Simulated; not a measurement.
# Os4Se8, a composed functional: a self-consistent calculation at fixed positions

Program: an electronic-structure code (development build), plane waves with its own PAW datasets. The cell is a known structure type with other elements put in, then strained and with its atoms displaced. It was generated, and needn't be a real material.

## Input

Lengths are in Å, energies in eV and positions fractional. Keys for the starting density, mixing and convergence are left out.

```yaml
crystal:
  lattice:
    - [6.139327, -0.059709, 0.085772]
    - [-0.059709, 6.122132, -0.031704]
    - [0.085772, -0.031704, 6.173197]
  atoms:
    - { symbol: Os, position: [0.022947, 0.008719, 0.97158] }
    - { symbol: Os, position: [0.50933, 0.993856, 0.480642] }
    - { symbol: Os, position: [0.505927, 0.516027, 0.001848] }
    - { symbol: Os, position: [0.987887, 0.513182, 0.487806] }
    - { symbol: Se, position: [0.604759, 0.620801, 0.620381] }
    - { symbol: Se, position: [0.874565, 0.375408, 0.143012] }
    - { symbol: Se, position: [0.09219, 0.866663, 0.379756] }
    - { symbol: Se, position: [0.350313, 0.118583, 0.898106] }
    - { symbol: Se, position: [0.400485, 0.352424, 0.401895] }
    - { symbol: Se, position: [0.130641, 0.616371, 0.874211] }
    - { symbol: Se, position: [0.883635, 0.123344, 0.586266] }
    - { symbol: Se, position: [0.607829, 0.865115, 0.122971] }
kpoints:
  mp_grid: { grid: [3, 3, 3], shift: [0.0, 0.5, 0.0] }
magnetization:
  spin_polarized: false
scf:
  occupations: { method: gaussian, width: 0.067 }
  lower_state_search: "off"
hamiltonian:
  pseudopotentials: { kind: paw }
  xc: { exchange: slater, correlation: lyp }
basis:
  ecutwfc: 420
```

## Result

- Free energy: -86824.5819 eV per cell, -7235.3818 eV per atom (its zero depends on the PAW datasets)
- Energy extrapolated to zero smearing: -86824.5806 eV per cell
- Valence electrons: 192
- k-points at the start of the run: 14
- Spin: not polarised

Electrons near each atom are the smooth valence density's integral over a sphere (radii in Å: Os 1.40, Se 1.40). The spheres may overlap, only waves up to 11 Å⁻¹ are summed, and the values aren't ionic charges.

| Atom | Electrons |
|---|---|
| Os 1 | 14.98 |
| Os 2 | 14.91 |
| Os 3 | 14.87 |
| Os 4 | 14.96 |
| Se 5 | 15.16 |
| Se 6 | 15.10 |
| Se 7 | 15.17 |
| Se 8 | 15.37 |
| Se 9 | 15.13 |
| Se 10 | 15.03 |
| Se 11 | 15.15 |
| Se 12 | 15.26 |

Long-wave Fourier components of the smooth valence density, as its integral over the cell times exp(-iG·r), in electrons:

| h k l | d, Å | Re | Im |
|---|---|---|---|
| 0 0 1 | 6.171 | -4.05 | -3.80 |
| 1 0 0 | 6.137 | -0.23 | -0.44 |
| 0 1 0 | 6.121 | 0.12 | 1.84 |
| 1 0 1 | 4.413 | 5.31 | -7.27 |
| 1 -1 0 | 4.376 | 3.21 | -2.36 |
| 0 1 -1 | 4.367 | 1.93 | 3.49 |
| 0 1 1 | 4.324 | -1.72 | 0.81 |
| 1 1 0 | 4.293 | 1.50 | -5.52 |
| 1 0 -1 | 4.292 | -9.10 | -9.21 |
| 1 -1 1 | 3.616 | 4.77 | 7.24 |
| 1 1 1 | 3.545 | 3.56 | -4.85 |
| 1 -1 -1 | 3.525 | 8.93 | -6.03 |
| 1 1 -1 | 3.504 | 3.56 | -13.2 |
| 0 0 2 | 3.086 | 47.2 | 7.31 |

This state isn't known to be the ground state.
